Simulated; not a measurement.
# Se2TlNi2, r2SCAN: a self-consistent calculation at fixed positions

Program: an electronic-structure code (development build), plane waves with its own PAW datasets. The cell matches entry 1538736 of the Crystallography Open Database, at 1.037 times its volume per atom.

## Input

Lengths are in Å, energies in eV and positions fractional. Keys for the starting density, mixing and convergence are left out.

```yaml
crystal:
  lattice:
    - [0.0, 3.93505, 0.0]
    - [3.93505, 0.0, 0.0]
    - [1.967525, 1.967525, -6.787657]
  atoms:
    - { symbol: Se, position: [0.36, 0.36, 0.28] }
    - { symbol: Se, position: [0.64, 0.64, 0.72] }
    - { symbol: Tl, position: [0.0, 0.0, 0.0] }
    - { symbol: Ni, position: [0.75, 0.25, 0.5] }
    - { symbol: Ni, position: [0.25, 0.75, 0.5] }
kpoints:
  mp_grid: { grid: [5, 5, 3], shift: [0.0, 0.0, 0.0] }
magnetization:
  spin_polarized: false
scf:
  occupations: { method: fermi_dirac }
  lower_state_search: "off"
hamiltonian:
  pseudopotentials: { kind: paw }
  xc: r2scan
basis:
  ecutwfc: 500
```

## Result

- Free energy: -34106.6692 eV per cell, -6821.3338 eV per atom (its zero depends on the PAW datasets)
- Energy extrapolated to zero smearing: -34106.5751 eV per cell
- Valence electrons: 81
- k-points at the start of the run: 24
- Spin: not polarised

Electrons near each atom are the smooth valence density's integral over a sphere (radii in Å: Se 1.40, Tl 1.40, Ni 1.38). The spheres may overlap, only waves up to 11 Å⁻¹ are summed, and the values aren't ionic charges.

| Atom | Electrons |
|---|---|
| Se 1 | 15.09 |
| Se 2 | 15.09 |
| Tl 3 | 11.15 |
| Ni 4 | 17.52 |
| Ni 5 | 17.52 |

Long-wave Fourier components of the smooth valence density, as the integral over the cell of the density times exp(-iG·r), in electrons:

| h k l | d, Å | Re | Im |
|---|---|---|---|
| 0 0 1 | 6.788 | -28.1 | 0.00 |
| 0 1 0 | 3.780 | -7.27 | 0.00 |
| 0 1 1 | 3.780 | -7.27 | 0.00 |
| 1 0 0 | 3.780 | -7.27 | 0.00 |
| 1 0 1 | 3.780 | -7.27 | 0.00 |
| 0 0 2 | 3.394 | 14.7 | 0.00 |
| 0 1 2 | 2.969 | 25.7 | 0.00 |
| 0 1 -1 | 2.969 | 25.7 | 0.00 |
| 1 0 2 | 2.969 | 25.7 | 0.00 |
| 1 0 -1 | 2.969 | 25.7 | 0.00 |
| 1 1 1 | 2.783 | 0.82 | 0.00 |
| 1 -1 0 | 2.783 | 0.82 | 0.00 |
| 1 1 0 | 2.575 | 27.3 | 0.00 |
| 1 1 2 | 2.575 | 27.3 | 0.00 |

This state isn't known to be the ground state. Spin polarisation was switched off, and a magnetic state may lie much lower.
